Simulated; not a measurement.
# Al8Ti4, r2SCAN +U: a self-consistent calculation at fixed positions

Program: an electronic-structure code (development build), plane waves with its own PAW datasets. The cell is disordered. It was generated, and needn't be a real material.

## Input

Lengths are in Å, energies in eV and positions fractional. Keys for the starting density, mixing and convergence are left out.

```yaml
crystal:
  lattice:
    - [5.420601, -0.372306, -1.06276]
    - [-0.090194, 5.089305, 0.343934]
    - [0.81692, -1.576196, 7.159708]
  atoms:
    - { symbol: Al, position: [0.462719, 0.384777, 0.105688] }
    - { symbol: Al, position: [0.600407, 0.195583, 0.678883] }
    - { symbol: Al, position: [0.308456, 0.498915, 0.608109] }
    - { symbol: Al, position: [0.758659, 0.790716, 0.778304] }
    - { symbol: Al, position: [0.773313, 0.085339, 0.066226] }
    - { symbol: Al, position: [0.143984, 0.514294, 0.298953] }
    - { symbol: Ti, position: [0.18019, 0.007315, 0.250971] }
    - { symbol: Ti, position: [0.319296, 0.913688, 0.876477] }
    - { symbol: Ti, position: [0.715939, 0.533337, 0.436502] }
    - { symbol: Ti, position: [0.05294, 0.396261, 0.887544] }
    - { symbol: Al, position: [0.996867, 0.037405, 0.579953] }
    - { symbol: Al, position: [0.644763, 0.009346, 0.361655] }
kpoints:
  mp_grid: { grid: [4, 4, 3], shift: [0.0, 0.0, 0.5] }
magnetization:
  spin_polarized: false
scf:
  occupations: { method: fermi_dirac }
  lower_state_search: "off"
hamiltonian:
  pseudopotentials: { kind: paw }
  xc: r2scan
  hubbard:
    projectors: all-electron-ortho-atomic
    sites: [{ species: Ti, l: d, u_eff: 4.34 }]
basis:
  ecutwfc: 500
```

## Result

- Free energy: -14321.3616 eV per cell, -1193.4468 eV per atom (its zero depends on the PAW datasets)
- Energy extrapolated to zero smearing: -14321.2621 eV per cell
- Valence electrons: 72
- k-points at the start of the run: 26
- Spin: not polarised

Electrons near each atom are the smooth valence density's integral over a sphere (radii in Å: Al 1.40, Ti 1.40). The spheres may overlap, only waves up to 11 Å⁻¹ are summed, and the values aren't ionic charges.

| Atom | Electrons |
|---|---|
| Al 1 | 2.33 |
| Al 2 | 2.46 |
| Al 3 | 2.39 |
| Al 4 | 2.44 |
| Al 5 | 2.47 |
| Al 6 | 2.42 |
| Ti 7 | 10.91 |
| Ti 8 | 10.84 |
| Ti 9 | 10.93 |
| Ti 10 | 10.83 |
| Al 11 | 2.45 |
| Al 12 | 2.51 |

Eigenvalues of the Hubbard occupation matrices (for one spin):

- Ti 7 3d: 0.08 0.11 0.11 0.50 0.65
- Ti 8 3d: 0.10 0.12 0.17 0.34 0.66
- Ti 9 3d: 0.11 0.13 0.15 0.51 0.55
- Ti 10 3d: 0.08 0.11 0.13 0.45 0.63

Long-wave Fourier components of the smooth valence density, as its integral over the cell times exp(-iG·r), in electrons:

| h k l | d, Å | Re | Im |
|---|---|---|---|
| 0 0 1 | 7.270 | 3.27 | 0.17 |
| 1 0 0 | 5.493 | 5.62 | -8.97 |
| 0 1 0 | 5.015 | 2.03 | -1.70 |
| 1 0 -1 | 4.560 | 3.02 | -15.0 |
| 0 1 -1 | 4.469 | 8.18 | 0.99 |
| 1 0 1 | 4.224 | 6.41 | -15.1 |
| 1 -1 0 | 3.921 | -3.48 | -9.92 |
| 0 1 1 | 3.855 | 7.42 | -6.52 |
| 0 0 2 | 3.635 | -2.00 | 20.2 |
| 1 -1 1 | 3.550 | -21.6 | -3.23 |
| 1 1 0 | 3.518 | -3.09 | -21.5 |
| 1 1 -1 | 3.388 | -2.40 | 6.69 |
| 1 -1 -1 | 3.360 | -0.40 | 18.8 |
| 0 1 -2 | 3.191 | -10.8 | 4.41 |

This state isn't known to be the ground state.
